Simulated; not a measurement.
# Co, a composed functional: a self-consistent calculation at fixed positions

Program: an electronic-structure code (development build), plane waves with its own PAW datasets. The cell is a known structure type with other elements put in, at an estimated volume. It was generated, and needn't be a real material.

## Input

Lengths are in Å, energies in eV and positions fractional. Keys for the starting density, mixing and convergence are left out.

```yaml
crystal:
  lattice:
    - [-1.439845, 1.439845, 1.439845]
    - [1.439845, -1.439845, 1.439845]
    - [1.439845, 1.439845, -1.439845]
  atoms:
    - { symbol: Co, position: [0.0, 0.0, 0.0] }
kpoints:
  mp_grid: { grid: [9, 9, 9], shift: [0.5, 0.5, 0.5] }
magnetization:
  spin_polarized: false
scf:
  occupations: { method: fermi_dirac }
  lower_state_search: "off"
hamiltonian:
  pseudopotentials: { kind: paw }
  xc: { exchange: r2scan, correlation: pbe }
basis:
  ecutwfc: 500
```

## Result

- Free energy: -5130.0019 eV per cell, -5130.0019 eV per atom (its zero depends on the PAW datasets)
- Energy extrapolated to zero smearing: -5129.9446 eV per cell
- Valence electrons: 17
- k-points at the start of the run: 35
- Spin: not polarised

Electrons near each atom are the smooth valence density's integral over a sphere (radii in Å: Co 1.39). The spheres may overlap, only waves up to 11 Å⁻¹ are summed, and the values aren't ionic charges.

| Atom | Electrons |
|---|---|
| Co 1 | 16.61 |

Long-wave Fourier components of the smooth valence density, as its integral over the cell times exp(-iG·r), in electrons:

| h k l | d, Å | Re | Im |
|---|---|---|---|
| 0 0 1 | 2.036 | 9.69 | 0.00 |
| 0 1 0 | 2.036 | 9.69 | 0.00 |
| 0 1 -1 | 2.036 | 9.69 | 0.00 |
| 1 0 0 | 2.036 | 9.69 | 0.00 |
| 1 0 -1 | 2.036 | 9.69 | 0.00 |
| 1 -1 0 | 2.036 | 9.69 | 0.00 |
| 1 1 -1 | 1.440 | 6.75 | 0.00 |
| 1 -1 1 | 1.440 | 6.75 | 0.00 |
| 1 -1 -1 | 1.440 | 6.75 | 0.00 |
| 0 1 1 | 1.176 | 4.90 | 0.00 |
| 0 1 -2 | 1.176 | 4.90 | 0.00 |
| 0 2 -1 | 1.176 | 4.90 | 0.00 |
| 1 0 1 | 1.176 | 4.90 | 0.00 |
| 1 0 -2 | 1.176 | 4.90 | 0.00 |

This state isn't known to be the ground state.
